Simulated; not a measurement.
# Tb2Li2S2, r2SCAN: a self-consistent calculation at fixed positions

Program: an electronic-structure code (development build), plane waves with its own PAW datasets. The cell is a known structure type with other elements put in, at an estimated volume. It was generated, and needn't be a real material.

## Input

Lengths are in Å, energies in eV and positions fractional. Keys for the starting density, mixing and convergence are left out.

```yaml
crystal:
  lattice:
    - [2.53788564, 4.3957444, 0.0]
    - [-2.53788564, 4.3957444, 0.0]
    - [0.0, 0.0, 8.33601712]
  atoms:
    - { symbol: Tb, position: [0.0, 0.0, 0.0] }
    - { symbol: Tb, position: [0.0, 0.0, 0.5] }
    - { symbol: Li, position: [0.6667, 0.6666, 0.25] }
    - { symbol: Li, position: [0.3334, 0.3333, 0.75] }
    - { symbol: S, position: [0.3333, 0.3334, 0.25] }
    - { symbol: S, position: [0.6666, 0.6667, 0.75] }
kpoints:
  mp_grid: { grid: [4, 4, 2], shift: [0.0, 0.0, 0.5] }
magnetization:
  spin_polarized: true
scf:
  occupations: { method: methfessel_paxton, width: 0.195 }
hamiltonian:
  pseudopotentials: { kind: paw }
  xc: r2scan
basis:
  ecutwfc: 500
```

## Result

- Free energy: -22138.3754 eV per cell, -3689.7292 eV per atom (its zero depends on the PAW datasets)
- Energy extrapolated to zero smearing: -22138.3643 eV per cell
- Valence electrons: 56
- k-points at the start of the run: 16 (the crystal's symmetry wasn't imposed)
- Spin: collinear
- Total spin moment of the cell: about 13.1 μB

Electrons near each atom are the smooth valence density's integral over a sphere (radii in Å: Tb 1.40, Li 1.40, S 1.32). The spheres may overlap, only waves up to 11 Å⁻¹ are summed, and the values aren't ionic charges. The spin moments are the program's own, from other spheres that don't overlap.

| Atom | Electrons | Spin moment, μB |
|---|---|---|
| Tb 1 | 16.61 | 5.92 |
| Tb 2 | 16.61 | 5.91 |
| Li 3 | 2.38 | 0.07 |
| Li 4 | 2.38 | 0.07 |
| S 5 | 5.08 | -0.02 |
| S 6 | 5.08 | -0.02 |

Long-wave Fourier components of the smooth valence density, as its integral over the cell times exp(-iG·r), in electrons:

| h k l | d, Å | Re | Im |
|---|---|---|---|
| 0 1 0 | 4.396 | 22.5 | 0.00 |
| 1 0 0 | 4.396 | 22.5 | 0.00 |
| 1 1 0 | 4.396 | 22.5 | 0.00 |
| 0 0 2 | 4.168 | 15.9 | 0.00 |
| 0 1 1 | 3.888 | -3.03 | 0.00 |
| 0 1 -1 | 3.888 | 3.03 | 0.00 |
| 1 0 1 | 3.888 | -3.03 | 0.00 |
| 1 0 -1 | 3.888 | 3.03 | 0.00 |
| 1 1 1 | 3.888 | 3.03 | 0.00 |
| 1 1 -1 | 3.888 | -3.03 | 0.00 |
| 0 1 2 | 3.025 | 27.6 | 0.00 |
| 0 1 -2 | 3.025 | 27.6 | 0.00 |
| 1 0 2 | 3.025 | 27.6 | 0.00 |
| 1 0 -2 | 3.025 | 27.6 | 0.00 |

This state isn't known to be the ground state. An open f shell has many self-consistent states, and a run often ends in a higher one.
